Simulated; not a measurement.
# B2Tm, a composed functional: a self-consistent calculation at fixed positions

Program: an electronic-structure code (development build), plane waves with its own PAW datasets. The cell matches entry 1510846 of the Crystallography Open Database, at 0.981 times its volume per atom.

## Input

Lengths are in Å, energies in eV and positions fractional. Keys for the starting density, mixing and convergence are left out.

```yaml
crystal:
  lattice:
    - [1.618083, 2.802598, 0.0]
    - [-1.618083, 2.802598, 0.0]
    - [0.0, 0.0, 3.722987]
  atoms:
    - { symbol: B, position: [0.3333, 0.3334, 0.5] }
    - { symbol: B, position: [0.6666, 0.6667, 0.5] }
    - { symbol: Tm, position: [0.0, 0.0, 0.0] }
kpoints:
  mp_grid: { grid: [6, 6, 5], shift: [0.0, 0.0, 0.5] }
magnetization:
  spin_polarized: false
scf:
  occupations: { method: fermi_dirac, width: 0.1373 }
  lower_state_search: standard
hamiltonian:
  pseudopotentials: { kind: paw }
  xc: { exchange: r2scan, correlation: pbe }
basis:
  ecutwfc: 500
```

## Result

- Free energy: -13234.8230 eV per cell, -4411.6077 eV per atom (its zero depends on the PAW datasets)
- Energy extrapolated to zero smearing: -13234.5971 eV per cell
- Valence electrons: 29
- k-points at the start of the run: 92 (the crystal's symmetry wasn't imposed)
- Spin: not polarised

Electrons near each atom are the smooth valence density's integral over a sphere (radii in Å: B 1.15, Tm 1.40). The spheres may overlap, only waves up to 11 Å⁻¹ are summed, and the values aren't ionic charges.

| Atom | Electrons |
|---|---|
| B 1 | 3.05 |
| B 2 | 3.05 |
| Tm 3 | 21.13 |

Long-wave Fourier components of the smooth valence density, as its integral over the cell times exp(-iG·r), in electrons:

| h k l | d, Å | Re | Im |
|---|---|---|---|
| 0 0 1 | 3.723 | 13.9 | 0.00 |
| 0 1 0 | 2.803 | 13.8 | 0.00 |
| 1 0 0 | 2.803 | 13.8 | 0.00 |
| 1 1 0 | 2.803 | 13.8 | 0.00 |
| 0 1 1 | 2.239 | 13.6 | 0.00 |
| 0 1 -1 | 2.239 | 13.6 | 0.00 |
| 1 0 1 | 2.239 | 13.6 | 0.00 |
| 1 0 -1 | 2.239 | 13.6 | 0.00 |
| 1 1 1 | 2.239 | 13.6 | 0.00 |
| 1 1 -1 | 2.239 | 13.6 | 0.00 |
| 0 0 2 | 1.861 | 11.2 | 0.00 |
| 1 -1 0 | 1.618 | 9.16 | 0.00 |
| 1 2 0 | 1.618 | 9.15 | 0.00 |
| 2 1 0 | 1.618 | 9.15 | 0.00 |

This state isn't known to be the ground state.
